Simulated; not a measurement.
# Ca2Si4O10, PBE: a self-consistent calculation at fixed positions

Program: an electronic-structure code (development build), plane waves with its own PAW datasets. The cell is strained, with displaced atoms. It was generated, and needn't be a real material.

## Input

Lengths are in Å, energies in eV and positions fractional. Keys for the starting density, mixing and convergence are left out.

```yaml
crystal:
  lattice:
    - [-6.70605, 0.012967, -0.139261]
    - [-1.208579, -4.249313, 2.890836]
    - [-1.22521, 4.230456, 2.856574]
  atoms:
    - { symbol: Ca, position: [0.728307, 0.842706, 0.694195] }
    - { symbol: Ca, position: [0.239744, 0.165253, 0.340271] }
    - { symbol: Si, position: [0.505023, 0.495523, 0.999526] }
    - { symbol: Si, position: [0.994106, 0.531457, 0.022416] }
    - { symbol: Si, position: [0.262815, 0.81118, 0.677442] }
    - { symbol: Si, position: [0.756484, 0.173682, 0.316594] }
    - { symbol: O, position: [0.247764, 0.423242, 0.0541] }
    - { symbol: O, position: [0.750593, 0.549393, 0.923842] }
    - { symbol: O, position: [0.078767, 0.142412, 0.776856] }
    - { symbol: O, position: [0.415239, 0.731498, 0.365213] }
    - { symbol: O, position: [0.906728, 0.863103, 0.235369] }
    - { symbol: O, position: [0.585663, 0.260198, 0.62976] }
    - { symbol: O, position: [0.593506, 0.194147, 0.08798] }
    - { symbol: O, position: [0.894618, 0.384067, 0.288995] }
    - { symbol: O, position: [0.401637, 0.80418, 0.908367] }
    - { symbol: O, position: [0.091364, 0.620465, 0.723551] }
kpoints:
  mp_grid: { grid: [3, 4, 4], shift: [0.0, 0.0, 0.0] }
magnetization:
  spin_polarized: false
scf:
  occupations: { method: tetrahedron }
  lower_state_search: "off"
hamiltonian:
  pseudopotentials: { kind: paw }
  xc: pbe
basis:
  ecutwfc: 420
```

## Result

- Free energy: -11870.4012 eV per cell, -741.9001 eV per atom (its zero depends on the PAW datasets)
- Valence electrons: 96
- k-points at the start of the run: 26
- Spin: not polarised

Electrons near each atom are the smooth valence density's integral over a sphere (radii in Å: Ca 1.40, Si 1.40, O 0.95). The spheres may overlap, only waves up to 11 Å⁻¹ are summed, and the values aren't ionic charges.

| Atom | Electrons |
|---|---|
| Ca 1 | 8.75 |
| Ca 2 | 8.63 |
| Si 3 | 5.87 |
| Si 4 | 6.19 |
| Si 5 | 6.36 |
| Si 6 | 6.77 |
| O 7 | 5.88 |
| O 8 | 5.92 |
| O 9 | 5.79 |
| O 10 | 5.92 |
| O 11 | 6.01 |
| O 12 | 5.89 |
| O 13 | 5.86 |
| O 14 | 5.92 |
| O 15 | 5.89 |
| O 16 | 5.89 |

Long-wave Fourier components of the smooth valence density, as its integral over the cell times exp(-iG·r), in electrons:

| h k l | d, Å | Re | Im |
|---|---|---|---|
| 1 0 0 | 6.229 | -0.72 | 0.85 |
| 0 1 0 | 4.803 | -2.90 | -0.72 |
| 0 0 1 | 4.768 | 6.92 | 1.24 |
| 1 1 0 | 4.525 | -4.98 | -0.94 |
| 1 0 1 | 4.519 | -4.62 | -0.47 |
| 0 1 -1 | 4.240 | 1.46 | 0.51 |
| 1 -1 1 | 3.516 | -1.15 | -0.91 |
| 1 1 -1 | 3.494 | 0.49 | 1.89 |
| 1 -1 0 | 3.345 | -0.83 | 0.91 |
| 1 0 -1 | 3.323 | 1.44 | 1.29 |
| 2 0 0 | 3.115 | -5.85 | -1.50 |
| 1 1 1 | 3.105 | -2.23 | 0.19 |
| 2 0 1 | 3.079 | 17.6 | 0.44 |
| 2 1 0 | 3.074 | -14.8 | -0.30 |

This state isn't known to be the ground state.
